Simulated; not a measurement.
# Bi2CaP2O8, a composed functional: a self-consistent calculation at fixed positions

Program: an electronic-structure code (development build), plane waves with its own PAW datasets. The cell is a known structure type with other elements put in, at an estimated volume. It was generated, and needn't be a real material.

## Input

Lengths are in Å, energies in eV and positions fractional. Keys for the starting density, mixing and convergence are left out.

```yaml
crystal:
  lattice:
    - [0.0, 3.909348, 0.0]
    - [3.908001, 0.0, 0.0]
    - [1.954001, 1.954674, -11.251985]
  atoms:
    - { symbol: Bi, position: [0.69085, 0.69085, 0.6183] }
    - { symbol: Bi, position: [0.30915, 0.30915, 0.3817] }
    - { symbol: Ca, position: [0.5, 0.5, 0.0] }
    - { symbol: P, position: [0.9107, 0.9107, 0.1786] }
    - { symbol: P, position: [0.0893, 0.0893, 0.8214] }
    - { symbol: O, position: [0.2558, 0.7558, 0.4884] }
    - { symbol: O, position: [0.7442, 0.2442, 0.5116] }
    - { symbol: O, position: [0.6449, 0.9379, 0.1242] }
    - { symbol: O, position: [0.2309, 0.9379, 0.1242] }
    - { symbol: O, position: [0.3551, 0.0621, 0.8758] }
    - { symbol: O, position: [0.7691, 0.0621, 0.8758] }
    - { symbol: O, position: [0.8498, 0.8498, 0.3004] }
    - { symbol: O, position: [0.1502, 0.1502, 0.6996] }
kpoints:
  mp_grid: { grid: [5, 5, 2], shift: [0.0, 0.0, 0.5] }
magnetization:
  spin_polarized: false
scf:
  occupations: { method: fermi_dirac }
  lower_state_search: "off"
hamiltonian:
  pseudopotentials: { kind: paw }
  xc: { exchange: { b88: 0.78, rpw86: 0.22 }, correlation: lyp }
basis:
  ecutwfc: 420
```

## Result

- Free energy: -32763.7829 eV per cell, -2520.2910 eV per atom (its zero depends on the PAW datasets)
- Energy extrapolated to zero smearing: -32763.7330 eV per cell
- Valence electrons: 98
- k-points at the start of the run: 25
- Spin: not polarised

Electrons near each atom are the smooth valence density's integral over a sphere (radii in Å: Bi 1.40, Ca 1.40, P 1.39, O 0.95). The spheres may overlap, only waves up to 11 Å⁻¹ are summed, and the values aren't ionic charges.

| Atom | Electrons |
|---|---|
| Bi 1 | 12.59 |
| Bi 2 | 12.59 |
| Ca 3 | 8.42 |
| P 4 | 12.32 |
| P 5 | 12.32 |
| O 6 | 5.64 |
| O 7 | 5.64 |
| O 8 | 6.31 |
| O 9 | 6.31 |
| O 10 | 6.31 |
| O 11 | 6.31 |
| O 12 | 6.07 |
| O 13 | 6.07 |

Long-wave Fourier components of the smooth valence density, as its integral over the cell times exp(-iG·r), in electrons:

| h k l | d, Å | Re | Im |
|---|---|---|---|
| 0 0 1 | 11.252 | -6.11 | 0.00 |
| 0 0 2 | 5.626 | 7.93 | 0.00 |
| 1 0 0 | 3.852 | -8.82 | 0.00 |
| 1 0 1 | 3.852 | -8.82 | 0.00 |
| 0 1 1 | 3.850 | 15.7 | 0.00 |
| 0 1 0 | 3.850 | 15.7 | 0.00 |
| 0 0 3 | 3.751 | -2.06 | 0.00 |
| 1 0 2 | 3.467 | -0.88 | 0.00 |
| 1 0 -1 | 3.467 | -0.88 | 0.00 |
| 0 1 2 | 3.466 | 6.76 | 0.00 |
| 0 1 -1 | 3.466 | 6.76 | 0.00 |
| 1 0 3 | 2.951 | -23.1 | 0.00 |
| 1 0 -2 | 2.951 | -23.1 | 0.00 |
| 0 1 -2 | 2.951 | -28.2 | 0.00 |

This state isn't known to be the ground state.
